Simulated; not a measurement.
# CuGa15P16, r2SCAN: a self-consistent calculation at fixed positions

Program: an electronic-structure code (development build), plane waves with its own PAW datasets. The cell is a crystal's, with a point defect. It was generated, and needn't be a real material.

## Input

Lengths are in Å, energies in eV and positions fractional. Keys for the starting density, mixing and convergence are left out.

```yaml
crystal:
  lattice:
    - [-5.44145967, 5.44145967, 5.44145967]
    - [5.44145967, -5.44145967, 5.44145967]
    - [5.44145967, 5.44145967, -5.44145967]
  atoms:
    - { symbol: Cu, position: [0.0, 0.0, 0.0], spin: 1.0 }
    - { symbol: Ga, position: [0.0, 0.25, 0.75] }
    - { symbol: Ga, position: [0.0, 0.5, 0.5] }
    - { symbol: Ga, position: [0.0, 0.75, 0.25] }
    - { symbol: Ga, position: [0.25, 0.0, 0.75] }
    - { symbol: Ga, position: [0.25, 0.25, 0.5] }
    - { symbol: Ga, position: [0.25, 0.5, 0.25] }
    - { symbol: Ga, position: [0.25, 0.75, 0.0] }
    - { symbol: Ga, position: [0.5, 0.0, 0.5] }
    - { symbol: Ga, position: [0.5, 0.25, 0.25] }
    - { symbol: Ga, position: [0.5, 0.5, 0.0] }
    - { symbol: Ga, position: [0.5, 0.75, 0.75] }
    - { symbol: Ga, position: [0.75, 0.0, 0.25] }
    - { symbol: Ga, position: [0.75, 0.25, 0.0] }
    - { symbol: Ga, position: [0.75, 0.5, 0.75] }
    - { symbol: Ga, position: [0.75, 0.75, 0.5] }
    - { symbol: P, position: [0.253190799, 0.253190799, 0.253190799] }
    - { symbol: P, position: [0.25, 0.5, 0.0] }
    - { symbol: P, position: [0.25, 0.75, 0.75] }
    - { symbol: P, position: [0.25, 0.0, 0.5] }
    - { symbol: P, position: [0.5, 0.25, 0.0] }
    - { symbol: P, position: [0.5, 0.5, 0.75] }
    - { symbol: P, position: [0.5, 0.75, 0.5] }
    - { symbol: P, position: [0.5, 0.0, 0.25] }
    - { symbol: P, position: [0.75, 0.25, 0.75] }
    - { symbol: P, position: [0.75, 0.5, 0.5] }
    - { symbol: P, position: [0.75, 0.75, 0.25] }
    - { symbol: P, position: [0.746809201, 0.0, 0.0] }
    - { symbol: P, position: [0.0, 0.25, 0.5] }
    - { symbol: P, position: [0.0, 0.5, 0.25] }
    - { symbol: P, position: [0.0, 0.746809201, 0.0] }
    - { symbol: P, position: [0.0, 0.0, 0.746809201] }
kpoints:
  mp_grid: { grid: [3, 3, 3], shift: [0.5, 0.5, 0.5] }
magnetization:
  spin_polarized: true
scf:
  occupations: { method: fermi_dirac }
hamiltonian:
  pseudopotentials: { kind: paw }
  xc: r2scan
basis:
  ecutwfc: 500
total_charge: -1
```

## Result

- Free energy: -75639.3728 eV per cell, -2363.7304 eV per atom (its zero depends on the PAW datasets)
- Energy extrapolated to zero smearing: -75639.2766 eV per cell
- Valence electrons: 295
- k-points at the start of the run: 4
- Spin: collinear, with every site's spin moment under 0.01 μB

Electrons near each atom are the smooth valence density's integral over a sphere (radii in Å: Cu 1.40, Ga 1.40, P 1.39). The spheres may overlap, only waves up to 11 Å⁻¹ are summed, and the values aren't ionic charges.

| Atom | Electrons |
|---|---|
| Cu 1 | 18.62 |
| Ga 2 | 12.32 |
| Ga 3 | 12.32 |
| Ga 4 | 12.32 |
| Ga 5 | 12.32 |
| Ga 6 | 12.32 |
| Ga 7 | 12.32 |
| Ga 8 | 12.32 |
| Ga 9 | 12.32 |
| Ga 10 | 12.32 |
| Ga 11 | 12.32 |
| Ga 12 | 12.32 |
| Ga 13 | 12.32 |
| Ga 14 | 12.32 |
| Ga 15 | 12.32 |
| Ga 16 | 12.32 |
| P 17 | 4.66 |
| P 18 | 4.71 |
| P 19 | 4.71 |
| P 20 | 4.71 |
| P 21 | 4.71 |
| P 22 | 4.71 |
| P 23 | 4.71 |
| P 24 | 4.71 |
| P 25 | 4.71 |
| P 26 | 4.71 |
| P 27 | 4.71 |
| P 28 | 4.66 |
| P 29 | 4.71 |
| P 30 | 4.71 |
| P 31 | 4.66 |
| P 32 | 4.66 |

Long-wave Fourier components of the smooth valence density, as its integral over the cell times exp(-iG·r), in electrons:

| h k l | d, Å | Re | Im |
|---|---|---|---|
| 0 0 1 | 7.695 | 5.95 | 0.00 |
| 0 1 0 | 7.695 | 5.95 | 0.00 |
| 0 1 -1 | 7.695 | 5.95 | 0.00 |
| 1 0 0 | 7.695 | 5.95 | 0.00 |
| 1 0 -1 | 7.695 | 5.95 | 0.00 |
| 1 -1 0 | 7.695 | 5.95 | 0.00 |
| 1 1 -1 | 5.441 | 5.71 | 0.00 |
| 1 -1 1 | 5.441 | 5.71 | 0.00 |
| 1 -1 -1 | 5.441 | 5.71 | 0.00 |
| 1 0 1 | 4.443 | 5.83 | 0.19 |
| 1 1 0 | 4.443 | 5.83 | 0.19 |
| 0 1 1 | 4.443 | 5.83 | 0.19 |
| 0 1 -2 | 4.443 | 5.83 | 0.19 |
| 0 2 -1 | 4.443 | 5.83 | -0.19 |

This state isn't known to be the ground state.
